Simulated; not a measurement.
# Ag4Al2, PBE: a self-consistent calculation at fixed positions

Program: an electronic-structure code (development build), plane waves with its own PAW datasets. The cell is a known structure type with other elements put in, at an estimated volume. It was generated, and needn't be a real material.

## Input

Lengths are in Å, energies in eV and positions fractional. Keys for the starting density, mixing and convergence are left out.

```yaml
crystal:
  lattice:
    - [0.0, 3.790959, 3.790959]
    - [3.790959, 0.0, 3.790959]
    - [3.790959, 3.790959, 0.0]
  atoms:
    - { symbol: Ag, position: [0.625, 0.625, 0.625] }
    - { symbol: Ag, position: [0.125, 0.625, 0.625] }
    - { symbol: Ag, position: [0.625, 0.625, 0.125] }
    - { symbol: Ag, position: [0.625, 0.125, 0.625] }
    - { symbol: Al, position: [0.0, 0.0, 0.0] }
    - { symbol: Al, position: [0.25, 0.25, 0.25] }
kpoints:
  mp_grid: { grid: [4, 4, 4], shift: [0.0, 0.0, 0.0] }
magnetization:
  spin_polarized: false
scf:
  occupations: { method: methfessel_paxton, width: 0.0724 }
  lower_state_search: "off"
hamiltonian:
  pseudopotentials: { kind: paw }
  xc: pbe
basis:
  ecutwfc: 420
```

## Result

- Free energy: -31436.3042 eV per cell, -5239.3840 eV per atom (its zero depends on the PAW datasets)
- Energy extrapolated to zero smearing: -31436.3037 eV per cell
- Valence electrons: 82
- k-points at the start of the run: 8
- Spin: not polarised

Electrons near each atom are the smooth valence density's integral over a sphere (radii in Å: Ag 1.40, Al 1.40). The spheres may overlap, only waves up to 11 Å⁻¹ are summed, and the values aren't ionic charges.

| Atom | Electrons |
|---|---|
| Ag 1 | 18.24 |
| Ag 2 | 18.24 |
| Ag 3 | 18.24 |
| Ag 4 | 18.24 |
| Al 5 | 1.70 |
| Al 6 | 1.70 |

Long-wave Fourier components of the smooth valence density, as its integral over the cell times exp(-iG·r), in electrons:

| h k l | d, Å | Re | Im |
|---|---|---|---|
| 0 0 1 | 4.377 | -20.6 | 20.6 |
| 0 1 0 | 4.377 | -20.6 | 20.6 |
| 1 0 0 | 4.377 | -20.6 | 20.6 |
| 1 1 1 | 4.377 | -20.6 | -20.6 |
| 0 1 -1 | 2.681 | 0.38 | 0.00 |
| 1 0 -1 | 2.681 | 0.38 | 0.00 |
| 1 1 2 | 2.681 | 0.38 | 0.00 |
| 1 2 1 | 2.681 | 0.38 | 0.00 |
| 1 -1 0 | 2.681 | 0.38 | 0.00 |
| 2 1 1 | 2.681 | 0.38 | 0.00 |
| 0 1 2 | 2.286 | 13.9 | 13.9 |
| 0 2 1 | 2.286 | 13.9 | 13.9 |
| 1 0 2 | 2.286 | 13.9 | 13.9 |
| 1 1 -1 | 2.286 | 13.9 | -13.9 |

This state isn't known to be the ground state.
